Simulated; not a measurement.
# Si2SrV2, a composed functional: a self-consistent calculation at fixed positions

Program: an electronic-structure code (development build), plane waves with its own PAW datasets. The cell is a known structure type with other elements put in, at an estimated volume. It was generated, and needn't be a real material.

## Input

Lengths are in Å, energies in eV and positions fractional. Keys for the starting density, mixing and convergence are left out.

```yaml
crystal:
  lattice:
    - [0.0, 4.2973302, 0.0]
    - [4.2973302, 0.0, 0.0]
    - [2.1486646, 2.1486646, -4.92348392]
  atoms:
    - { symbol: Si, position: [0.375, 0.375, 0.25] }
    - { symbol: Si, position: [0.625, 0.625, 0.75] }
    - { symbol: Sr, position: [0.0, 0.0, 0.0] }
    - { symbol: V, position: [0.75, 0.25, 0.5], spin: 2.0 }
    - { symbol: V, position: [0.25, 0.75, 0.5], spin: -2.0 }
kpoints:
  mp_grid: { grid: [5, 5, 4], shift: [0.5, 0.5, 0.5] }
magnetization:
  spin_polarized: true
scf:
  occupations: { method: gaussian, width: 0.036 }
hamiltonian:
  pseudopotentials: { kind: paw }
  xc:
    exchange: { pbe: { weight: 1.0, kappa: 0.83, mu: 0.1311 } }
    correlation: { pbe: 1.0 }
basis:
  ecutwfc: 420
```

## Result

- Free energy: -10500.4109 eV per cell, -2100.0822 eV per atom (its zero depends on the PAW datasets)
- Energy extrapolated to zero smearing: -10500.4096 eV per cell
- Valence electrons: 44
- k-points at the start of the run: 30
- Spin: collinear
- Total spin moment of the cell: about -1.0 μB

Electrons near each atom are the smooth valence density's integral over a sphere (radii in Å: Si 1.40, Sr 1.40, V 1.40). The spheres may overlap, only waves up to 11 Å⁻¹ are summed, and the values aren't ionic charges. The spin moments are the program's own, from other spheres that don't overlap.

| Atom | Electrons | Spin moment, μB |
|---|---|---|
| Si 1 | 3.64 | 0.01 |
| Si 2 | 3.64 | 0.01 |
| Sr 3 | 8.16 | -0.01 |
| V 4 | 12.24 | -0.08 |
| V 5 | 12.24 | -0.70 |

Long-wave Fourier components of the smooth valence density, as its integral over the cell times exp(-iG·r), in electrons:

| h k l | d, Å | Re | Im |
|---|---|---|---|
| 0 0 1 | 4.923 | -14.5 | 0.00 |
| 0 1 0 | 3.939 | 3.37 | 0.00 |
| 0 1 1 | 3.939 | 3.37 | 0.00 |
| 1 0 0 | 3.939 | 3.37 | 0.00 |
| 1 0 1 | 3.939 | 3.37 | 0.00 |
| 1 1 1 | 3.039 | -9.77 | 0.00 |
| 1 -1 0 | 3.039 | -9.76 | 0.00 |
| 0 1 2 | 2.608 | 4.86 | 0.02 |
| 0 1 -1 | 2.608 | 4.86 | -0.02 |
| 1 0 2 | 2.608 | 4.86 | -0.02 |
| 1 0 -1 | 2.608 | 4.86 | 0.02 |
| 1 1 0 | 2.586 | 18.4 | 0.00 |
| 1 1 2 | 2.586 | 18.4 | 0.00 |
| 1 -1 1 | 2.586 | 18.4 | 0.00 |

This state isn't known to be the ground state.
